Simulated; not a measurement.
# CuO4Pr2, LDA: a self-consistent calculation at fixed positions

Program: an electronic-structure code (development build), plane waves with its own PAW datasets. The cell matches entry 1539848 of the Crystallography Open Database, at 0.998 times its volume per atom.

## Input

Lengths are in Å, energies in eV and positions fractional. Keys for the starting density, mixing and convergence are left out.

```yaml
crystal:
  lattice:
    - [0.0, 3.959005, 0.0]
    - [3.959005, 0.0, 0.0]
    - [1.979502, 1.979502, -6.103153]
  atoms:
    - { symbol: Cu, position: [0.0, 0.0, 0.0] }
    - { symbol: O, position: [0.5, 0.0, 0.0] }
    - { symbol: O, position: [0.0, 0.5, 0.0] }
    - { symbol: O, position: [0.75, 0.25, 0.5] }
    - { symbol: O, position: [0.25, 0.75, 0.5] }
    - { symbol: Pr, position: [0.3512, 0.3512, 0.2976] }
    - { symbol: Pr, position: [0.6488, 0.6488, 0.7024] }
kpoints:
  mp_grid: { grid: [5, 5, 3], shift: [0.0, 0.0, 0.5] }
magnetization:
  spin_polarized: false
scf:
  occupations: { method: gaussian, width: 0.0985 }
  lower_state_search: "off"
hamiltonian:
  pseudopotentials: { kind: paw }
  xc: lda
basis:
  ecutwfc: 420
```

## Result

- Free energy: -22288.5587 eV per cell, -3184.0798 eV per atom (its zero depends on the PAW datasets)
- Energy extrapolated to zero smearing: -22288.4712 eV per cell
- Valence electrons: 69
- k-points at the start of the run: 24
- Spin: not polarised

Electrons near each atom are the smooth valence density's integral over a sphere (radii in Å: Cu 1.40, O 0.95, Pr 1.40). The spheres may overlap, only waves up to 11 Å⁻¹ are summed, and the values aren't ionic charges.

| Atom | Electrons |
|---|---|
| Cu 1 | 19.05 |
| O 2 | 5.60 |
| O 3 | 5.60 |
| O 4 | 5.67 |
| O 5 | 5.67 |
| Pr 6 | 10.44 |
| Pr 7 | 10.44 |

Long-wave Fourier components of the smooth valence density, as its integral over the cell times exp(-iG·r), in electrons:

| h k l | d, Å | Re | Im |
|---|---|---|---|
| 0 0 1 | 6.103 | 11.6 | 0.00 |
| 0 1 0 | 3.766 | 7.09 | 0.00 |
| 0 1 1 | 3.766 | 7.09 | 0.00 |
| 1 0 0 | 3.766 | 7.09 | 0.00 |
| 1 0 1 | 3.766 | 7.09 | 0.00 |
| 0 0 2 | 3.052 | 23.3 | 0.00 |
| 0 1 2 | 2.837 | 23.9 | 0.00 |
| 0 1 -1 | 2.837 | 23.9 | 0.00 |
| 1 0 2 | 2.837 | 23.9 | 0.00 |
| 1 0 -1 | 2.837 | 23.9 | 0.00 |
| 1 1 1 | 2.799 | 6.99 | 0.00 |
| 1 -1 0 | 2.799 | 6.99 | 0.00 |
| 1 1 0 | 2.545 | 10.9 | 0.00 |
| 1 -1 -1 | 2.545 | 10.9 | 0.00 |

This state isn't known to be the ground state.
